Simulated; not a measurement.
# P5B4La2, r2SCAN: a self-consistent calculation at fixed positions

Program: an electronic-structure code (development build), plane waves with its own PAW datasets. The cell is a slab in vacuum. It was generated, and needn't be a real material.

## Input

Lengths are in Å, energies in eV and positions fractional. Keys for the starting density, mixing and convergence are left out.

```yaml
crystal:
  lattice:
    - [5.934732, 0.0, 0.0]
    - [-2.793978, 5.148142, 0.0]
    - [0.0, 0.0, 14.745459]
  atoms:
    - { symbol: P, position: [0.49586, 0.05652, 0.144601] }
    - { symbol: P, position: [0.498098, 0.566463, 0.145565] }
    - { symbol: B, position: [0.674715, 0.403895, 0.050428] }
    - { symbol: B, position: [0.320704, 0.719348, 0.05061] }
    - { symbol: B, position: [0.317695, 0.220434, 0.241668] }
    - { symbol: B, position: [0.668166, 0.905465, 0.241048] }
    - { symbol: La, position: [0.994803, 0.06783, 0.059205] }
    - { symbol: La, position: [0.993798, 0.563945, 0.231747] }
    - { symbol: P, position: [0.489456, 0.567473, 0.345251] }
    - { symbol: P, position: [0.496753, 0.065264, 0.347155] }
    - { symbol: P, position: [0.990811, 0.068525, 0.344048] }
kpoints:
  mp_grid: { grid: [4, 4, 1], shift: [0.5, 0.5, 0.0] }
magnetization:
  spin_polarized: false
scf:
  occupations: { method: gaussian, width: 0.0528 }
  lower_state_search: "off"
hamiltonian:
  pseudopotentials: { kind: paw }
  xc: r2scan
basis:
  ecutwfc: 500
```

## Result

- Free energy: -16944.5524 eV per cell, -1540.4139 eV per atom (its zero depends on the PAW datasets)
- Energy extrapolated to zero smearing: -16944.5473 eV per cell
- Valence electrons: 59
- k-points at the start of the run: 8
- Spin: not polarised

Electrons near each atom are the smooth valence density's integral over a sphere (radii in Å: P 1.39, B 1.15, La 1.40). The spheres may overlap, only waves up to 11 Å⁻¹ are summed, and the values aren't ionic charges.

| Atom | Electrons |
|---|---|
| P 1 | 4.65 |
| P 2 | 4.65 |
| B 3 | 2.30 |
| B 4 | 2.34 |
| B 5 | 2.56 |
| B 6 | 2.62 |
| La 7 | 8.06 |
| La 8 | 8.09 |
| P 9 | 4.17 |
| P 10 | 4.19 |
| P 11 | 4.19 |

Long-wave Fourier components of the smooth valence density, as its integral over the cell times exp(-iG·r), in electrons:

| h k l | d, Å | Re | Im |
|---|---|---|---|
| 0 0 1 | 14.745 | 14.4 | -41.2 |
| 0 0 2 | 7.373 | -9.64 | -8.24 |
| 1 0 0 | 5.216 | -0.19 | 0.16 |
| 0 1 0 | 5.148 | 2.89 | -1.27 |
| 1 -1 0 | 5.066 | 2.48 | 2.03 |
| 1 0 1 | 4.918 | 3.09 | 1.25 |
| 1 0 -1 | 4.918 | 2.94 | -0.87 |
| 0 0 3 | 4.915 | 6.20 | -4.09 |
| 0 1 1 | 4.860 | 1.31 | -0.66 |
| 0 1 -1 | 4.860 | 1.24 | -0.51 |
| 1 -1 1 | 4.791 | 1.82 | 1.00 |
| 1 -1 -1 | 4.791 | 0.92 | 0.56 |
| 1 0 2 | 4.258 | 1.34 | -1.51 |
| 1 0 -2 | 4.258 | 1.03 | 1.56 |

This state isn't known to be the ground state.
